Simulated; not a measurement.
# O7As2Mg2, r2SCAN: a self-consistent calculation at fixed positions

Program: an electronic-structure code (development build), plane waves with its own PAW datasets. The cell is strained, with displaced atoms. It was generated, and needn't be a real material.

## Input

Lengths are in Å, energies in eV and positions fractional. Keys for the starting density, mixing and convergence are left out.

```yaml
crystal:
  lattice:
    - [3.382549, 4.376227, -0.017814]
    - [3.467083, -4.441652, 0.026531]
    - [1.182069, 0.012744, -4.758082]
  atoms:
    - { symbol: O, position: [0.379733, 0.047696, 0.289634] }
    - { symbol: O, position: [0.927349, 0.602774, 0.705965] }
    - { symbol: O, position: [0.616691, 0.957069, 0.693915] }
    - { symbol: O, position: [0.04247, 0.413138, 0.309521] }
    - { symbol: As, position: [0.249651, 0.242277, 0.094411] }
    - { symbol: As, position: [0.760445, 0.745188, 0.912047] }
    - { symbol: O, position: [0.413596, 0.404409, 0.737939] }
    - { symbol: O, position: [0.586448, 0.60394, 0.208213] }
    - { symbol: O, position: [0.979886, 0.996087, 0.996457] }
    - { symbol: Mg, position: [0.316148, 0.712919, 0.471911] }
    - { symbol: Mg, position: [0.686358, 0.300203, 0.497851] }
kpoints:
  mp_grid: { grid: [4, 4, 4], shift: [0.5, 0.5, 0.5] }
magnetization:
  spin_polarized: false
scf:
  occupations: { method: fermi_dirac }
  lower_state_search: "off"
hamiltonian:
  pseudopotentials: { kind: paw }
  xc: r2scan
basis:
  ecutwfc: 500
```

## Result

- Free energy: -17563.2134 eV per cell, -1596.6558 eV per atom (its zero depends on the PAW datasets)
- Energy extrapolated to zero smearing: -17563.2134 eV per cell
- Valence electrons: 92
- k-points at the start of the run: 32
- Spin: not polarised

Electrons near each atom are the smooth valence density's integral over a sphere (radii in Å: O 0.95, As 1.40, Mg 1.40). The spheres may overlap, only waves up to 11 Å⁻¹ are summed, and the values aren't ionic charges.

| Atom | Electrons |
|---|---|
| O 1 | 5.79 |
| O 2 | 5.79 |
| O 3 | 5.68 |
| O 4 | 5.61 |
| As 5 | 14.95 |
| As 6 | 16.37 |
| O 7 | 5.70 |
| O 8 | 5.94 |
| O 9 | 5.77 |
| Mg 10 | 9.30 |
| Mg 11 | 9.48 |

Long-wave Fourier components of the smooth valence density, as the integral over the cell of the density times exp(-iG·r), in electrons:

| h k l | d, Å | Re | Im |
|---|---|---|---|
| 0 1 0 | 5.363 | -6.21 | 0.88 |
| 1 0 0 | 5.256 | -7.61 | 1.69 |
| 0 0 1 | 4.759 | 3.64 | -1.54 |
| 1 -1 0 | 4.408 | 15.2 | -2.21 |
| 0 1 1 | 3.946 | -4.68 | 1.17 |
| 1 0 1 | 3.931 | -8.00 | 1.90 |
| 1 1 0 | 3.324 | -15.6 | -0.62 |
| 0 1 -1 | 3.268 | 19.9 | 1.53 |
| 1 -1 1 | 3.250 | 38.2 | 1.18 |
| 1 0 -1 | 3.228 | 26.0 | 0.32 |
| 1 -1 -1 | 3.218 | 35.5 | -2.43 |
| 1 1 1 | 3.096 | -35.4 | -0.92 |
| 1 -2 0 | 2.709 | 6.50 | 0.75 |
| 0 2 0 | 2.681 | -12.7 | -0.97 |

This state isn't known to be the ground state.
